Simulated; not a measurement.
# PbAs, PBE: a self-consistent calculation at fixed positions

Program: an electronic-structure code (development build), plane waves with its own PAW datasets. The cell is a known structure type with other elements put in, at an estimated volume. It was generated, and needn't be a real material.

## Input

Lengths are in Å, energies in eV and positions fractional. Keys for the starting density, mixing and convergence are left out.

```yaml
crystal:
  lattice:
    - [0.0, 3.156662, 3.156662]
    - [3.156662, 0.0, 3.156662]
    - [3.156662, 3.156662, 0.0]
  atoms:
    - { symbol: Pb, position: [0.0, 0.0, 0.0] }
    - { symbol: As, position: [0.25, 0.25, 0.25] }
kpoints:
  mp_grid: { grid: [5, 5, 5], shift: [0.0, 0.0, 0.0] }
magnetization:
  spin_polarized: false
scf:
  occupations: { method: fermi_dirac }
  lower_state_search: "off"
hamiltonian:
  pseudopotentials: { kind: paw }
  xc: pbe
basis:
  ecutwfc: 420
```

## Result

- Free energy: -16762.0021 eV per cell, -8381.0011 eV per atom (its zero depends on the PAW datasets)
- Energy extrapolated to zero smearing: -16761.9647 eV per cell
- Valence electrons: 29
- k-points at the start of the run: 10
- Spin: not polarised

Electrons near each atom are the smooth valence density's integral over a sphere (radii in Å: Pb 1.40, As 1.40). The spheres may overlap, only waves up to 11 Å⁻¹ are summed, and the values aren't ionic charges.

| Atom | Electrons |
|---|---|
| Pb 1 | 12.09 |
| As 2 | 14.05 |

Long-wave Fourier components of the smooth valence density, as its integral over the cell times exp(-iG·r), in electrons:

| h k l | d, Å | Re | Im |
|---|---|---|---|
| 0 0 1 | 3.645 | 8.90 | -11.3 |
| 0 1 0 | 3.645 | 8.90 | -11.3 |
| 1 0 0 | 3.645 | 8.90 | -11.3 |
| 1 1 1 | 3.645 | 8.90 | 11.3 |
| 0 1 1 | 3.157 | -2.51 | 0.00 |
| 1 0 1 | 3.157 | -2.51 | 0.00 |
| 1 1 0 | 3.157 | -2.51 | 0.00 |
| 0 1 -1 | 2.232 | 13.1 | 0.00 |
| 1 0 -1 | 2.232 | 13.1 | 0.00 |
| 1 1 2 | 2.232 | 13.1 | 0.00 |
| 1 2 1 | 2.232 | 13.1 | 0.00 |
| 1 -1 0 | 2.232 | 13.1 | 0.00 |
| 2 1 1 | 2.232 | 13.1 | 0.00 |
| 0 1 2 | 1.903 | 3.86 | 6.74 |

This state isn't known to be the ground state.
